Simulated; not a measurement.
# Mo2Te2Ni2, a composed functional: a self-consistent calculation at fixed positions

Program: an electronic-structure code (development build), plane waves with its own PAW datasets. The cell is a known structure type with other elements put in, then strained and with its atoms displaced. It was generated, and needn't be a real material.

## Input

Lengths are in Å, energies in eV and positions fractional. Keys for the starting density, mixing and convergence are left out.

```yaml
crystal:
  lattice:
    - [5.046246, -0.050403, -0.006134]
    - [-0.048565, 4.842616, 0.007954]
    - [-0.010345, 0.013924, 8.649002]
  atoms:
    - { symbol: Mo, position: [0.023601, 0.948042, 0.543842] }
    - { symbol: Mo, position: [0.562946, 0.439752, 0.472414] }
    - { symbol: Te, position: [0.016309, 0.930867, 0.021745] }
    - { symbol: Te, position: [0.483967, 0.590907, 0.020533] }
    - { symbol: Ni, position: [0.008938, 0.479662, 0.21969] }
    - { symbol: Ni, position: [0.56137, 0.005061, 0.683716] }
kpoints:
  mp_grid: { grid: [4, 4, 2], shift: [0.5, 0.0, 0.5] }
magnetization:
  spin_polarized: false
scf:
  occupations: { method: fermi_dirac, width: 0.0521 }
  lower_state_search: "off"
hamiltonian:
  pseudopotentials: { kind: paw }
  xc: { exchange: pbe, correlation: lyp }
basis:
  ecutwfc: 420
```

## Result

- Free energy: -35528.9536 eV per cell, -5921.4923 eV per atom (its zero depends on the PAW datasets)
- Energy extrapolated to zero smearing: -35528.8861 eV per cell
- Valence electrons: 96
- k-points at the start of the run: 16
- Spin: not polarised

Electrons near each atom are the smooth valence density's integral over a sphere (radii in Å: Mo 1.40, Te 1.40, Ni 1.38). The spheres may overlap, only waves up to 11 Å⁻¹ are summed, and the values aren't ionic charges.

| Atom | Electrons |
|---|---|
| Mo 1 | 12.02 |
| Mo 2 | 12.00 |
| Te 3 | 13.94 |
| Te 4 | 13.93 |
| Ni 5 | 17.04 |
| Ni 6 | 17.13 |

Long-wave Fourier components of the smooth valence density, as its integral over the cell times exp(-iG·r), in electrons:

| h k l | d, Å | Re | Im |
|---|---|---|---|
| 0 0 1 | 8.649 | 0.52 | -3.80 |
| 1 0 0 | 5.045 | 1.92 | 5.24 |
| 0 1 0 | 4.842 | 1.11 | 9.06 |
| 1 0 -1 | 4.363 | 13.8 | 16.7 |
| 1 0 1 | 4.354 | 2.84 | -31.7 |
| 0 0 2 | 4.324 | 16.5 | -25.5 |
| 0 1 1 | 4.231 | -9.83 | 44.8 |
| 0 1 -1 | 4.219 | -6.92 | -21.4 |
| 1 -1 0 | 3.529 | 3.60 | -1.29 |
| 1 1 0 | 3.459 | 8.75 | 4.92 |
| 1 0 -2 | 3.287 | -6.04 | -0.36 |
| 1 0 2 | 3.280 | -3.20 | -5.20 |
| 1 -1 -1 | 3.272 | 8.09 | 8.54 |
| 1 -1 1 | 3.263 | 4.48 | 9.29 |

This state isn't known to be the ground state.
